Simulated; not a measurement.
# P4Co8, a composed functional: a self-consistent calculation at fixed positions

Program: an electronic-structure code (development build), plane waves with its own PAW datasets. The cell is a slab in vacuum. It was generated, and needn't be a real material.

## Input

Lengths are in Å, energies in eV and positions fractional. Keys for the starting density, mixing and convergence are left out.

```yaml
crystal:
  lattice:
    - [5.859779, 0.0, 0.0]
    - [0.00702, 3.639547, 0.0]
    - [0.0, 0.0, 23.11723074]
  atoms:
    - { symbol: P, position: [0.234976, 0.214119, 0.38706072] }
    - { symbol: P, position: [0.71531, 0.777938, 0.60936781] }
    - { symbol: P, position: [0.235863, 0.774694, 0.54036437] }
    - { symbol: P, position: [0.759991, 0.244637, 0.46894055] }
    - { symbol: Co, position: [0.844546, 0.221335, 0.3676911] }
    - { symbol: Co, position: [0.178162, 0.735927, 0.6323089] }
    - { symbol: Co, position: [0.662131, 0.780956, 0.52525428] }
    - { symbol: Co, position: [0.357059, 0.250653, 0.47914139] }
    - { symbol: Co, position: [0.492878, 0.22317, 0.60299442] }
    - { symbol: Co, position: [0.529999, 0.747758, 0.39924988] }
    - { symbol: Co, position: [0.041848, 0.743678, 0.45222936] }
    - { symbol: Co, position: [0.950179, 0.243809, 0.55123614] }
kpoints:
  mp_grid: { grid: [3, 5, 1], shift: [0.0, 0.0, 0.0] }
magnetization:
  spin_polarized: false
scf:
  occupations: { method: fermi_dirac }
  lower_state_search: "off"
hamiltonian:
  pseudopotentials: { kind: paw }
  xc: { exchange: b88, correlation: lda }
efield:
  axis: 3
  dipole_correction: true
  amplitude: -0.039
basis:
  ecutwfc: 420
```

## Result

- Free energy: -44397.3864 eV per cell, -3699.7822 eV per atom (its zero depends on the PAW datasets)
- Energy extrapolated to zero smearing: -44397.0460 eV per cell
- Valence electrons: 156
- k-points at the start of the run: 8
- Spin: not polarised

Electrons near each atom are the smooth valence density's integral over a sphere (radii in Å: P 1.39, Co 1.39). The spheres may overlap, only waves up to 11 Å⁻¹ are summed, and the values aren't ionic charges.

| Atom | Electrons |
|---|---|
| P 1 | 4.55 |
| P 2 | 5.17 |
| P 3 | 4.93 |
| P 4 | 4.99 |
| Co 5 | 16.34 |
| Co 6 | 16.37 |
| Co 7 | 17.36 |
| Co 8 | 16.89 |
| Co 9 | 16.73 |
| Co 10 | 16.32 |
| Co 11 | 16.64 |
| Co 12 | 16.76 |

Long-wave Fourier components of the smooth valence density, as its integral over the cell times exp(-iG·r), in electrons:

| h k l | d, Å | Re | Im |
|---|---|---|---|
| 0 0 1 | 23.117 | -133 | 1.20 |
| 0 0 2 | 11.559 | 75.3 | -2.07 |
| 0 0 3 | 7.706 | -14.1 | 2.36 |
| 1 0 0 | 5.860 | -3.35 | 2.88 |
| 0 0 4 | 5.779 | -23.0 | -2.02 |
| 1 0 1 | 5.680 | 15.6 | -5.06 |
| 1 0 -1 | 5.680 | -8.91 | -0.54 |
| 1 0 2 | 5.226 | -16.0 | 5.34 |
| 1 0 -2 | 5.226 | 10.9 | -0.53 |
| 1 0 3 | 4.664 | -0.21 | -3.07 |
| 1 0 -3 | 4.664 | -0.63 | 0.09 |
| 0 0 5 | 4.623 | 26.0 | 1.27 |
| 1 0 4 | 4.115 | 25.8 | -0.80 |
| 1 0 -4 | 4.115 | -15.3 | 0.89 |

This state isn't known to be the ground state.
